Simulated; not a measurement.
# Y2Sn2, a composed functional: a self-consistent calculation at fixed positions

Program: an electronic-structure code (development build), plane waves with its own PAW datasets. The cell is a known structure type with other elements put in, at an estimated volume. It was generated, and needn't be a real material.

## Input

Lengths are in Å, energies in eV and positions fractional. Keys for the starting density, mixing and convergence are left out.

```yaml
crystal:
  lattice:
    - [0.0, 3.720059, 3.720059]
    - [3.720059, 0.0, 3.720059]
    - [3.720059, 3.720059, 0.0]
  atoms:
    - { symbol: "Y", position: [0.5, 0.5, 0.5] }
    - { symbol: "Y", position: [0.75, 0.75, 0.75] }
    - { symbol: Sn, position: [0.0, 0.0, 0.0] }
    - { symbol: Sn, position: [0.25, 0.25, 0.25] }
kpoints:
  mp_grid: { grid: [3, 3, 3], shift: [0, 0, 0] }
magnetization:
  spin_polarized: false
scf:
  occupations: { method: fermi_dirac, width: 0.0157 }
hamiltonian:
  pseudopotentials: { kind: paw }
  xc: { preset: r2scan0, exx: 0.188 }
basis:
  ecutwfc: 500
```

## Result

The hybrid ran on the mesh above. Its free energy and density were then corrected to a 4×4×4 mesh, by adding the change that an r2SCAN run showed between the two meshes.

- Free energy: -19795.8575 eV per cell, -4948.9644 eV per atom (its zero depends on the PAW datasets)
- Valence electrons: 50
- k-points at the start of the run: 4
- Spin: not polarised

Electrons near each atom are the smooth valence density's integral over a sphere (radii in Å: Y 1.40, Sn 1.40). The spheres may overlap, only waves up to 11 Å⁻¹ are summed, and the values aren't ionic charges.

| Atom | Electrons |
|---|---|
| Y 1 | 8.93 |
| Y 2 | 8.93 |
| Sn 3 | 12.27 |
| Sn 4 | 12.27 |

Long-wave Fourier components of the smooth valence density, as its integral over the cell times exp(-iG·r), in electrons:

| h k l | d, Å | Re | Im |
|---|---|---|---|
| 0 0 1 | 4.296 | 3.25 | -3.25 |
| 0 1 0 | 4.296 | 3.25 | -3.25 |
| 1 0 0 | 4.296 | 3.25 | -3.25 |
| 1 1 1 | 4.296 | 3.25 | 3.25 |
| 0 1 -1 | 2.631 | 23.2 | 0.00 |
| 1 0 -1 | 2.631 | 23.2 | 0.00 |
| 1 1 2 | 2.631 | 23.2 | 0.00 |
| 1 2 1 | 2.631 | 23.2 | 0.00 |
| 1 -1 0 | 2.631 | 23.2 | 0.00 |
| 2 1 1 | 2.631 | 23.2 | 0.00 |
| 0 1 2 | 2.243 | 2.48 | 2.48 |
| 0 2 1 | 2.243 | 2.48 | 2.48 |
| 1 0 2 | 2.243 | 2.48 | 2.48 |
| 1 1 -1 | 2.243 | 2.48 | -2.48 |

This state isn't known to be the ground state.
